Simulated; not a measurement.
# TlTb, a composed functional: a self-consistent calculation at fixed positions

Program: an electronic-structure code (development build), plane waves with its own PAW datasets. The cell is a known structure type with other elements put in, at an estimated volume. It was generated, and needn't be a real material.

## Input

Lengths are in Å, energies in eV and positions fractional. Keys for the starting density, mixing and convergence are left out.

```yaml
crystal:
  lattice:
    - [3.900702, 0.0, 0.0]
    - [0.0, 3.900702, 0.0]
    - [0.0, 0.0, 3.900702]
  atoms:
    - { symbol: Tl, position: [0.0, 0.0, 0.0] }
    - { symbol: Tb, position: [0.5, 0.5, 0.5] }
kpoints:
  mp_grid: { grid: [3, 3, 3], shift: [0, 0, 0] }
magnetization:
  spin_polarized: false
scf:
  occupations: { method: fermi_dirac }
hamiltonian:
  pseudopotentials: { kind: paw }
  xc:
    exchange: pbe
    correlation: pbe
    exx: [{ coeff: 0.217, omega: 0.627 }, { coeff: 0.094 }]
basis:
  ecutwfc: 420
```

## Result

The hybrid ran on the mesh above. Its free energy and density were then corrected to a 5×5×5 mesh, by adding the change that a PBE run showed between the two meshes.

- Free energy: -21384.7145 eV per cell, -10692.3573 eV per atom (its zero depends on the PAW datasets)
- Valence electrons: 32
- Spin: not polarised

Electrons near each atom are the smooth valence density's integral over a sphere (radii in Å: Tl 1.40, Tb 1.40). The spheres may overlap, only waves up to 11 Å⁻¹ are summed, and the values aren't ionic charges.

| Atom | Electrons |
|---|---|
| Tl 1 | 11.38 |
| Tb 2 | 16.63 |

Long-wave Fourier components of the smooth valence density, as its integral over the cell times exp(-iG·r), in electrons:

| h k l | d, Å | Re | Im |
|---|---|---|---|
| 0 0 1 | 3.901 | -4.80 | 0.00 |
| 0 1 0 | 3.901 | -4.80 | 0.00 |
| 1 0 0 | 3.901 | -4.80 | 0.00 |
| 0 1 1 | 2.758 | 17.0 | 0.00 |
| 0 1 -1 | 2.758 | 17.0 | 0.00 |
| 1 0 1 | 2.758 | 17.0 | 0.00 |
| 1 0 -1 | 2.758 | 17.0 | 0.00 |
| 1 1 0 | 2.758 | 17.0 | 0.00 |
| 1 -1 0 | 2.758 | 17.0 | 0.00 |
| 1 1 1 | 2.252 | -4.40 | 0.00 |
| 1 1 -1 | 2.252 | -4.37 | 0.00 |
| 1 -1 1 | 2.252 | -4.37 | 0.00 |
| 1 -1 -1 | 2.252 | -4.37 | 0.00 |
| 0 0 2 | 1.950 | 11.1 | 0.00 |

A later search on this cell and these settings reached a state 27 meV per atom lower, so the state above isn't the ground state.
